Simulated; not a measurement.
# Se8Ge4Ba2, r2SCAN: a self-consistent calculation at fixed positions

Program: an electronic-structure code (development build), plane waves with its own PAW datasets. The cell is a known structure type with other elements put in, then strained and with its atoms displaced. It was generated, and needn't be a real material.

## Input

Lengths are in Å, energies in eV and positions fractional. Keys for the starting density, mixing and convergence are left out.

```yaml
crystal:
  lattice:
    - [7.112335, -0.016275, -0.043393]
    - [3.575389, -8.881438, -0.068183]
    - [2.345308, -0.038633, -6.274992]
  atoms:
    - { symbol: Se, position: [0.252233, 0.058984, 0.759372] }
    - { symbol: Se, position: [0.2938, 0.97631, 0.282382] }
    - { symbol: Ge, position: [0.853023, 0.72915, 0.63176] }
    - { symbol: Ge, position: [0.596097, 0.259385, 0.122865] }
    - { symbol: Ge, position: [0.445069, 0.031632, 0.94953] }
    - { symbol: Ge, position: [0.482543, 0.969951, 0.410988] }
    - { symbol: Se, position: [0.429166, 0.263455, 0.947489] }
    - { symbol: Se, position: [0.687137, 0.72837, 0.465229] }
    - { symbol: Ba, position: [0.908557, 0.293603, 0.536231] }
    - { symbol: Ba, position: [0.185941, 0.708243, 0.031965] }
    - { symbol: Se, position: [0.679617, 0.098751, 0.312477] }
    - { symbol: Se, position: [0.777784, 0.906359, 0.843968] }
    - { symbol: Se, position: [0.165331, 0.561338, 0.585014] }
    - { symbol: Se, position: [0.6977, 0.438682, 0.075707] }
kpoints:
  mp_grid: { grid: [3, 2, 3], shift: [0.5, 0.5, 0.5] }
magnetization:
  spin_polarized: false
scf:
  occupations: { method: fermi_dirac }
  lower_state_search: "off"
hamiltonian:
  pseudopotentials: { kind: paw }
  xc: r2scan
basis:
  ecutwfc: 500
```

## Result

- Free energy: -72957.5511 eV per cell, -5211.2537 eV per atom (its zero depends on the PAW datasets)
- Energy extrapolated to zero smearing: -72957.4526 eV per cell
- Valence electrons: 204
- k-points at the start of the run: 9
- Spin: not polarised

Electrons near each atom are the smooth valence density's integral over a sphere (radii in Å: Se 1.40, Ge 1.40, Ba 1.40). The spheres may overlap, only waves up to 11 Å⁻¹ are summed, and the values aren't ionic charges.

| Atom | Electrons |
|---|---|
| Se 1 | 15.43 |
| Se 2 | 16.09 |
| Ge 3 | 14.29 |
| Ge 4 | 14.87 |
| Ge 5 | 14.16 |
| Ge 6 | 14.75 |
| Se 7 | 15.76 |
| Se 8 | 15.73 |
| Ba 9 | 7.30 |
| Ba 10 | 7.29 |
| Se 11 | 15.94 |
| Se 12 | 15.53 |
| Se 13 | 15.18 |
| Se 14 | 15.32 |

Long-wave Fourier components of the smooth valence density, as its integral over the cell times exp(-iG·r), in electrons:

| h k l | d, Å | Re | Im |
|---|---|---|---|
| 0 1 0 | 8.873 | 41.5 | -3.92 |
| 0 0 1 | 6.260 | 2.22 | -0.73 |
| 1 1 0 | 6.226 | -40.3 | 17.4 |
| 1 0 0 | 6.224 | -41.7 | 16.1 |
| 1 1 1 | 5.421 | 14.1 | -9.99 |
| 1 0 1 | 5.390 | -13.7 | 24.9 |
| 0 1 1 | 5.141 | -14.6 | -43.0 |
| 0 1 -1 | 5.090 | 19.1 | -32.4 |
| 0 2 0 | 4.436 | 14.0 | -8.45 |
| 1 2 0 | 4.420 | -31.9 | -39.8 |
| 1 -1 0 | 4.418 | -23.8 | -41.5 |
| 1 2 1 | 4.116 | -0.93 | 13.6 |
| 1 -1 1 | 4.075 | -4.09 | -4.50 |
| 1 0 -1 | 3.828 | -37.6 | -29.6 |

This state isn't known to be the ground state.
